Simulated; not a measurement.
# Os4Ge8, PBE: a self-consistent calculation at fixed positions

Program: an electronic-structure code (development build), plane waves with its own PAW datasets. The cell is disordered. It was generated, and needn't be a real material.

## Input

Lengths are in Å, energies in eV and positions fractional. Keys for the starting density, mixing and convergence are left out.

```yaml
crystal:
  lattice:
    - [5.758643, -0.193842, 1.830518]
    - [1.122783, 5.123637, -0.493007]
    - [-1.87605, 0.35039, 6.079736]
  atoms:
    - { symbol: Os, position: [0.902947, 0.965582, 0.332806] }
    - { symbol: Os, position: [0.64437, 0.379208, 0.677963] }
    - { symbol: Os, position: [0.211128, 0.609235, 0.761806] }
    - { symbol: Os, position: [0.597522, 0.783338, 0.050394] }
    - { symbol: Ge, position: [0.22878, 0.61773, 0.173142] }
    - { symbol: Ge, position: [0.439877, 0.804882, 0.465785] }
    - { symbol: Ge, position: [0.769899, 0.837521, 0.687808] }
    - { symbol: Ge, position: [0.817582, 0.160411, 0.983049] }
    - { symbol: Ge, position: [0.389179, 0.251484, 0.365188] }
    - { symbol: Ge, position: [0.738643, 0.451213, 0.302726] }
    - { symbol: Ge, position: [0.096382, 0.091171, 0.685586] }
    - { symbol: Ge, position: [0.21054, 0.058412, 0.054241] }
kpoints:
  mp_grid: { grid: [3, 4, 3], shift: [0.5, 0.5, 0.0] }
magnetization:
  spin_polarized: false
scf:
  occupations: { method: fermi_dirac }
  lower_state_search: "off"
hamiltonian:
  pseudopotentials: { kind: paw }
  xc: pbe
basis:
  ecutwfc: 420
```

## Result

- Free energy: -79888.5938 eV per cell, -6657.3828 eV per atom (its zero depends on the PAW datasets)
- Energy extrapolated to zero smearing: -79888.4534 eV per cell
- Valence electrons: 176
- k-points at the start of the run: 18
- Spin: not polarised

Electrons near each atom are the smooth valence density's integral over a sphere (radii in Å: Os 1.40, Ge 1.40). The spheres may overlap, only waves up to 11 Å⁻¹ are summed, and the values aren't ionic charges.

| Atom | Electrons |
|---|---|
| Os 1 | 14.94 |
| Os 2 | 14.80 |
| Os 3 | 14.67 |
| Os 4 | 14.88 |
| Ge 5 | 13.28 |
| Ge 6 | 13.30 |
| Ge 7 | 13.38 |
| Ge 8 | 13.48 |
| Ge 9 | 13.21 |
| Ge 10 | 13.33 |
| Ge 11 | 13.25 |
| Ge 12 | 13.32 |

Long-wave Fourier components of the smooth valence density, as its integral over the cell times exp(-iG·r), in electrons:

| h k l | d, Å | Re | Im |
|---|---|---|---|
| 0 0 1 | 6.340 | -2.99 | -4.86 |
| 1 0 0 | 5.982 | -5.50 | 5.24 |
| 0 1 0 | 5.187 | 13.6 | 7.91 |
| 1 0 1 | 4.397 | 5.72 | 4.74 |
| 1 0 -1 | 4.306 | 13.0 | -12.1 |
| 1 1 0 | 4.234 | 25.3 | -7.19 |
| 0 1 -1 | 4.229 | 6.19 | 0.65 |
| 0 1 1 | 3.830 | 4.66 | 1.69 |
| 1 -1 0 | 3.665 | 14.4 | 10.4 |
| 1 1 -1 | 3.636 | 3.25 | -8.11 |
| 1 1 1 | 3.417 | -0.70 | -0.58 |
| 1 -1 1 | 3.295 | -15.0 | 17.6 |
| 0 0 2 | 3.170 | -14.6 | -9.90 |
| 1 -1 -1 | 3.063 | -3.02 | 10.4 |

This state isn't known to be the ground state.
